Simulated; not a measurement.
# SnMg2, PBE: a self-consistent calculation at fixed positions

Program: an electronic-structure code (development build), plane waves with its own PAW datasets. The cell is disordered. It was generated, and needn't be a real material.

## Input

Lengths are in Å, energies in eV and positions fractional. Keys for the starting density, mixing and convergence are left out.

```yaml
crystal:
  lattice:
    - [5.133485, -0.130752, 0.426678]
    - [-0.416086, 3.941853, 0.412828]
    - [0.462794, -0.086489, 4.053431]
  atoms:
    - { symbol: Sn, position: [0.594711, 0.55128, 0.042221] }
    - { symbol: Mg, position: [0.787317, 0.106883, 0.499504] }
    - { symbol: Mg, position: [0.196944, 0.69358, 0.64029] }
kpoints:
  mp_grid: { grid: [4, 5, 5], shift: [0.5, 0.5, 0.5] }
magnetization:
  spin_polarized: false
scf:
  occupations: { method: fermi_dirac }
  lower_state_search: "off"
hamiltonian:
  pseudopotentials: { kind: paw }
  xc: pbe
basis:
  ecutwfc: 420
```

## Result

- Free energy: -9871.4439 eV per cell, -3290.4813 eV per atom (its zero depends on the PAW datasets)
- Energy extrapolated to zero smearing: -9871.4154 eV per cell
- Valence electrons: 34
- k-points at the start of the run: 50
- Spin: not polarised

Electrons near each atom are the smooth valence density's integral over a sphere (radii in Å: Sn 1.40, Mg 1.40). The spheres may overlap, only waves up to 11 Å⁻¹ are summed, and the values aren't ionic charges.

| Atom | Electrons |
|---|---|
| Sn 1 | 12.26 |
| Mg 2 | 8.88 |
| Mg 3 | 8.81 |

Long-wave Fourier components of the smooth valence density, as its integral over the cell times exp(-iG·r), in electrons:

| h k l | d, Å | Re | Im |
|---|---|---|---|
| 1 0 0 | 5.005 | -4.55 | 6.54 |
| 0 0 1 | 3.983 | -3.26 | 3.45 |
| 0 1 0 | 3.938 | -6.03 | 5.64 |
| 1 0 1 | 3.487 | -3.82 | 6.06 |
| 1 -1 0 | 3.325 | -1.92 | 4.44 |
| 0 1 1 | 2.946 | -15.7 | 2.73 |
| 1 1 0 | 2.907 | 15.7 | 2.41 |
| 1 0 -1 | 2.844 | -15.4 | -1.82 |
| 0 1 -1 | 2.675 | -6.12 | 2.36 |
| 1 -1 1 | 2.625 | 13.0 | -14.8 |
| 1 1 1 | 2.596 | -8.98 | -9.37 |
| 2 0 0 | 2.503 | -8.37 | -7.33 |
| 1 -1 -1 | 2.485 | 13.7 | -1.04 |
| 2 0 1 | 2.349 | 12.4 | -10.4 |

This state isn't known to be the ground state.
